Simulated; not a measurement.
# O8Th2Si2, PBE: a self-consistent calculation at fixed positions

Program: an electronic-structure code (development build), plane waves with its own PAW datasets. The cell matches entry 4031204 of the Crystallography Open Database, at 1.004 times its volume per atom.

## Input

Lengths are in Å, energies in eV and positions fractional. Keys for the starting density, mixing and convergence are left out.

```yaml
crystal:
  lattice:
    - [-3.578845, 3.578845, 3.158776]
    - [3.578845, -3.578845, 3.158776]
    - [3.578845, 3.578845, -3.158776]
  atoms:
    - { symbol: O, position: [0.526, 0.357, 0.169] }
    - { symbol: O, position: [0.107, 0.438, 0.331] }
    - { symbol: O, position: [0.188, 0.357, 0.831] }
    - { symbol: O, position: [0.107, 0.776, 0.669] }
    - { symbol: O, position: [0.224, 0.893, 0.331] }
    - { symbol: O, position: [0.643, 0.474, 0.831] }
    - { symbol: O, position: [0.562, 0.893, 0.669] }
    - { symbol: O, position: [0.643, 0.812, 0.169] }
    - { symbol: Th, position: [0.0, 0.0, 0.0] }
    - { symbol: Th, position: [0.75, 0.25, 0.5] }
    - { symbol: Si, position: [0.5, 0.5, 0.0] }
    - { symbol: Si, position: [0.25, 0.75, 0.5] }
kpoints:
  mp_grid: { grid: [4, 4, 4], shift: [0.0, 0.0, 0.0] }
magnetization:
  spin_polarized: false
scf:
  occupations: { method: fermi_dirac }
  lower_state_search: "off"
hamiltonian:
  pseudopotentials: { kind: paw }
  xc: pbe
basis:
  ecutwfc: 420
```

## Result

- Free energy: -32294.6281 eV per cell, -2691.2190 eV per atom (its zero depends on the PAW datasets)
- Energy extrapolated to zero smearing: -32294.6281 eV per cell
- Valence electrons: 80
- k-points at the start of the run: 13
- Spin: not polarised

Electrons near each atom are the smooth valence density's integral over a sphere (radii in Å: O 0.95, Th 1.40, Si 1.40). The spheres may overlap, only waves up to 11 Å⁻¹ are summed, and the values aren't ionic charges.

| Atom | Electrons |
|---|---|
| O 1 | 5.93 |
| O 2 | 5.93 |
| O 3 | 5.93 |
| O 4 | 5.93 |
| O 5 | 5.93 |
| O 6 | 5.93 |
| O 7 | 5.93 |
| O 8 | 5.93 |
| Th 9 | 8.42 |
| Th 10 | 8.42 |
| Si 11 | 9.74 |
| Si 12 | 9.74 |

Long-wave Fourier components of the smooth valence density, as its integral over the cell times exp(-iG·r), in electrons:

| h k l | d, Å | Re | Im |
|---|---|---|---|
| 0 1 0 | 4.737 | -0.84 | 0.84 |
| 0 1 -1 | 4.737 | -0.84 | -0.84 |
| 1 0 0 | 4.737 | -0.84 | -0.84 |
| 1 0 -1 | 4.737 | -0.84 | 0.84 |
| 1 -1 -1 | 3.579 | 22.7 | 0.00 |
| 1 -1 1 | 3.579 | 22.7 | 0.00 |
| 0 1 1 | 2.855 | -4.12 | -4.12 |
| 0 1 -2 | 2.855 | -4.12 | 4.12 |
| 1 0 1 | 2.855 | -4.12 | 4.12 |
| 1 0 -2 | 2.855 | -4.12 | -4.12 |
| 1 -2 0 | 2.855 | -4.12 | 4.12 |
| 1 -2 1 | 2.855 | -4.12 | -4.12 |
| 2 -1 0 | 2.855 | -4.12 | 4.12 |
| 2 -1 -1 | 2.855 | -4.12 | -4.12 |

This state isn't known to be the ground state.
